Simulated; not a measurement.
# MnO3Ca2, CAM-B3LYP: a self-consistent calculation at fixed positions

Program: an electronic-structure code (development build), plane waves with its own PAW datasets. The cell is a known structure type with other elements put in, at an estimated volume. It was generated, and needn't be a real material.

## Input

Lengths are in Å, energies in eV and positions fractional. Keys for the starting density, mixing and convergence are left out.

```yaml
crystal:
  lattice:
    - [2.419166, 2.281189, 0.0]
    - [2.419166, -2.281189, 0.0]
    - [1.536778, 0.0, -10.744191]
  atoms:
    - { symbol: Mn, position: [0.702, 0.702, 0.495], spin: 4.5 }
    - { symbol: O, position: [0.183, 0.183, 0.503] }
    - { symbol: O, position: [0.837, 0.837, 0.323] }
    - { symbol: Ca, position: [0.312, 0.312, 0.273] }
    - { symbol: Ca, position: [0.182, 0.182, 0.719] }
    - { symbol: O, position: [0.718, 0.718, 0.662] }
kpoints:
  mp_grid: { grid: [5, 5, 2], shift: [0, 0, 0] }
magnetization:
  spin_polarized: true
scf:
  occupations: { method: fermi_dirac, width: 0.1182 }
hamiltonian:
  pseudopotentials: { kind: paw }
  xc: cam_b3lyp
basis:
  ecutwfc: 420
```

## Result

- Free energy: -9265.0456 eV per cell, -1544.1743 eV per atom (its zero depends on the PAW datasets)
- Energy extrapolated to zero smearing: -9265.0448 eV per cell
- Valence electrons: 53
- k-points at the start of the run: 18
- Spin: collinear
- Total spin moment of the cell: about 4.3 μB

Electrons near each atom are the smooth valence density's integral over a sphere (radii in Å: Mn 1.40, O 0.95, Ca 1.40). The spheres may overlap, only waves up to 11 Å⁻¹ are summed, and the values aren't ionic charges. The spin moments are the program's own, from other spheres that don't overlap.

| Atom | Electrons | Spin moment, μB |
|---|---|---|
| Mn 1 | 14.67 | 3.51 |
| O 2 | 5.65 | 0.06 |
| O 3 | 5.76 | 0.02 |
| Ca 4 | 8.52 | 0.00 |
| Ca 5 | 8.52 | 0.00 |
| O 6 | 5.77 | 0.01 |

Long-wave Fourier components of the smooth valence density, as its integral over the cell times exp(-iG·r), in electrons:

| h k l | d, Å | Re | Im |
|---|---|---|---|
| 0 0 1 | 10.744 | -29.3 | -0.69 |
| 0 0 2 | 5.372 | -2.17 | -0.72 |
| 0 0 3 | 3.581 | 0.38 | 1.16 |
| 0 1 0 | 3.304 | 0.56 | 3.77 |
| 1 0 0 | 3.304 | 0.56 | 3.77 |
| 0 1 1 | 3.248 | 0.40 | -6.55 |
| 1 0 1 | 3.248 | 0.40 | -6.55 |
| 0 1 -1 | 3.074 | 0.50 | -9.58 |
| 1 0 -1 | 3.074 | 0.50 | -9.58 |
| 0 1 2 | 2.945 | -2.61 | 11.6 |
| 1 0 2 | 2.945 | -2.61 | 11.6 |
| 0 1 -2 | 2.699 | -1.90 | 9.15 |
| 1 0 -2 | 2.699 | -1.90 | 9.15 |
| 0 0 4 | 2.686 | 18.2 | 1.03 |

This state isn't known to be the ground state.
